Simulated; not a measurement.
# Ca2Ag4SiGe3, PBE: a self-consistent calculation at fixed positions

Program: an electronic-structure code (development build), plane waves with its own PAW datasets. The cell is a crystal's, with a point defect. It was generated, and needn't be a real material.

## Input

Lengths are in Å, energies in eV and positions fractional. Keys for the starting density, mixing and convergence are left out.

```yaml
crystal:
  lattice:
    - [-2.298038, 2.285361, 5.214861]
    - [4.540127, -0.058378, 0.001052]
    - [2.181281, 6.747635, -5.218459]
  atoms:
    - { symbol: Ca, position: [0.008504, 0.000139, 0.993831] }
    - { symbol: Ca, position: [0.514571, 0.003251, 0.489578] }
    - { symbol: Ag, position: [0.123862, 0.233039, 0.647062] }
    - { symbol: Ag, position: [0.580312, 0.207371, 0.124972] }
    - { symbol: Ag, position: [0.353115, 0.757492, 0.854611] }
    - { symbol: Ag, position: [0.877393, 0.762124, 0.371934] }
    - { symbol: Si, position: [0.074471, 0.395735, 0.308465] }
    - { symbol: Ge, position: [0.535224, 0.339745, 0.801998] }
    - { symbol: Ge, position: [0.412924, 0.623596, 0.201429] }
    - { symbol: Ge, position: [0.92197, 0.627501, 0.691102] }
kpoints:
  mp_grid: { grid: [3, 4, 2], shift: [0.0, 0.0, 0.5] }
magnetization:
  spin_polarized: false
scf:
  occupations: { method: fermi_dirac }
  lower_state_search: "off"
hamiltonian:
  pseudopotentials: { kind: paw }
  xc: pbe
basis:
  ecutwfc: 420
```

## Result

- Free energy: -47518.6492 eV per cell, -4751.8649 eV per atom (its zero depends on the PAW datasets)
- Energy extrapolated to zero smearing: -47518.5768 eV per cell
- Valence electrons: 142
- k-points at the start of the run: 12
- Spin: not polarised

Electrons near each atom are the smooth valence density's integral over a sphere (radii in Å: Ca 1.40, Ag 1.40, Si 1.40, Ge 1.40). The spheres may overlap, only waves up to 11 Å⁻¹ are summed, and the values aren't ionic charges.

| Atom | Electrons |
|---|---|
| Ca 1 | 8.35 |
| Ca 2 | 8.35 |
| Ag 3 | 18.23 |
| Ag 4 | 18.12 |
| Ag 5 | 18.21 |
| Ag 6 | 18.12 |
| Si 7 | 3.23 |
| Ge 8 | 13.09 |
| Ge 9 | 13.07 |
| Ge 10 | 13.02 |

Long-wave Fourier components of the smooth valence density, as its integral over the cell times exp(-iG·r), in electrons:

| h k l | d, Å | Re | Im |
|---|---|---|---|
| 0 0 1 | 8.290 | 2.60 | 11.7 |
| 1 0 0 | 5.508 | -10.0 | -4.18 |
| 1 0 -1 | 5.216 | -45.9 | -17.6 |
| 0 1 0 | 4.163 | -2.17 | 5.64 |
| 1 -1 -1 | 4.161 | -15.8 | 2.60 |
| 0 0 2 | 4.145 | -22.8 | -4.29 |
| 1 0 1 | 4.143 | -8.74 | 3.28 |
| 1 -1 0 | 4.021 | 2.55 | -11.2 |
| 0 1 1 | 3.942 | 8.88 | -11.2 |
| 1 0 -2 | 3.789 | 9.23 | 7.31 |
| 0 1 -1 | 3.532 | -7.65 | 0.45 |
| 1 -1 -2 | 3.477 | -6.85 | 1.44 |
| 1 -1 1 | 3.243 | -8.85 | -0.55 |
| 0 1 2 | 3.161 | -9.63 | -1.30 |

This state isn't known to be the ground state.
